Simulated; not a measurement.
# ThRh2, PBEsol: a self-consistent calculation at fixed positions

Program: an electronic-structure code (development build), plane waves with its own PAW datasets. The cell is a known structure type with other elements put in, at an estimated volume. It was generated, and needn't be a real material.

## Input

Lengths are in Å, energies in eV and positions fractional. Keys for the starting density, mixing and convergence are left out.

```yaml
crystal:
  lattice:
    - [2.1925533, 3.79761304, 0.0]
    - [-2.1925533, 3.79761304, 0.0]
    - [0.0, 0.0, 3.46192701]
  atoms:
    - { symbol: Th, position: [0.0, 0.0, 0.0] }
    - { symbol: Rh, position: [0.3333, 0.3334, 0.5], spin: 1, spin_axis: [1.0, 0.0, 0.0] }
    - { symbol: Rh, position: [0.6666, 0.6667, 0.5], spin: 1, spin_axis: [1.0, 0.0, 0.0] }
kpoints:
  mp_grid: { grid: [5, 5, 5], shift: [0.0, 0.0, 0.0] }
magnetization:
  noncollinear: true
  spin_orbit: false
  spin_spiral: { q: [0.25, 0.0, 0.0] }
scf:
  occupations: { method: fermi_dirac }
hamiltonian:
  pseudopotentials: { kind: paw }
  xc: pbesol
basis:
  ecutwfc: 420
```

## Result

- Free energy: -25735.3362 eV per cell, -8578.4454 eV per atom (its zero depends on the PAW datasets)
- Energy extrapolated to zero smearing: -25735.3209 eV per cell
- Valence electrons: 46
- k-points at the start of the run: 39
- Spin: spinor wavefunctions, with every site's spin moment under 0.01 μB

Electrons near each atom are the smooth valence density's integral over a sphere (radii in Å: Th 1.40, Rh 1.40). The spheres may overlap, only waves up to 11 Å⁻¹ are summed, and the values aren't ionic charges.

| Atom | Electrons |
|---|---|
| Th 1 | 8.65 |
| Rh 2 | 16.51 |
| Rh 3 | 16.51 |

Long-wave Fourier components of the smooth valence density, as the integral over the cell of the density times exp(-iG·r), in electrons:

| h k l | d, Å | Re | Im |
|---|---|---|---|
| 1 0 0 | 3.798 | -6.96 | 0.00 |
| 0 1 0 | 3.798 | -6.96 | 0.00 |
| 1 1 0 | 3.798 | -6.95 | 0.00 |
| 0 0 1 | 3.462 | -18.8 | 0.00 |
| 0 1 1 | 2.558 | 11.8 | 0.00 |
| 0 1 -1 | 2.558 | 11.8 | 0.00 |
| 1 0 1 | 2.558 | 11.8 | 0.00 |
| 1 0 -1 | 2.558 | 11.8 | 0.00 |
| 1 1 1 | 2.558 | 11.8 | 0.00 |
| 1 1 -1 | 2.558 | 11.8 | 0.00 |
| 1 -1 0 | 2.193 | 16.8 | 0.01 |
| 1 2 0 | 2.193 | 16.8 | 0.00 |
| 2 1 0 | 2.193 | 16.8 | 0.00 |
| 2 0 0 | 1.899 | -5.39 | 0.00 |

This state isn't known to be the ground state.
